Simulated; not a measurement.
# O2, r2SCAN: a self-consistent calculation at fixed positions

Program: an electronic-structure code (development build), plane waves with its own PAW datasets. The system is an isolated atom, molecule or cluster in a periodic box.

## Input

Lengths are in Å, energies in eV and positions fractional. Keys for the starting density, mixing and convergence are left out.

```yaml
crystal:
  lattice:
    - [12.636724, 0.0, 0.0]
    - [0.0, 11.885706, 0.0]
    - [0.0, 0.0, 8.757405]
  atoms:
    - { symbol: O, position: [0.627328, 0.83297, 0.798418] }
    - { symbol: O, position: [0.767732, 0.849771, 0.751581] }
kpoints:
  mp_grid: { grid: [1, 1, 1], shift: [0.0, 0.0, 0.0] }
magnetization:
  spin_polarized: false
scf:
  occupations: { method: fermi_dirac, width: 0.0161 }
  lower_state_search: "off"
hamiltonian:
  pseudopotentials: { kind: paw }
  xc: r2scan
basis:
  ecutwfc: 500
```

## Result

- Free energy: -1125.7401 eV per cell, -562.8700 eV per atom (its zero depends on the PAW datasets)
- Energy extrapolated to zero smearing: -1125.7177 eV per cell
- Valence electrons: 12
- k-points at the start of the run: 1
- Spin: not polarised

Electrons near each atom are the smooth valence density's integral over a sphere (radii in Å: O 0.95). The spheres may overlap, only waves up to 11 Å⁻¹ are summed, and the values aren't ionic charges.

| Atom | Electrons |
|---|---|
| O 1 | 5.06 |
| O 2 | 5.06 |

Long-wave Fourier components of the smooth valence density, as its integral over the cell times exp(-iG·r), in electrons:

| h k l | d, Å | Re | Im |
|---|---|---|---|
| 1 0 0 | 12.637 | -3.45 | 10.1 |
| 0 1 0 | 11.886 | 6.34 | 9.81 |
| 0 0 1 | 8.757 | 1.77 | 11.2 |
| 1 1 0 | 8.658 | -9.81 | 2.45 |
| 1 -1 0 | 8.658 | 6.56 | 8.34 |
| 1 0 1 | 7.198 | -10.6 | -1.84 |
| 1 0 -1 | 7.198 | 8.28 | 4.38 |
| 0 1 1 | 7.050 | -8.28 | 7.42 |
| 0 1 -1 | 7.050 | 10.0 | -4.43 |
| 2 0 0 | 6.318 | -5.58 | -4.32 |
| 1 1 1 | 6.157 | -4.02 | -9.47 |
| 1 1 -1 | 6.157 | 0.77 | 8.77 |
| 1 -1 1 | 6.157 | -7.21 | 7.79 |
| 1 -1 -1 | 6.157 | 8.23 | -4.60 |

This state isn't known to be the ground state.
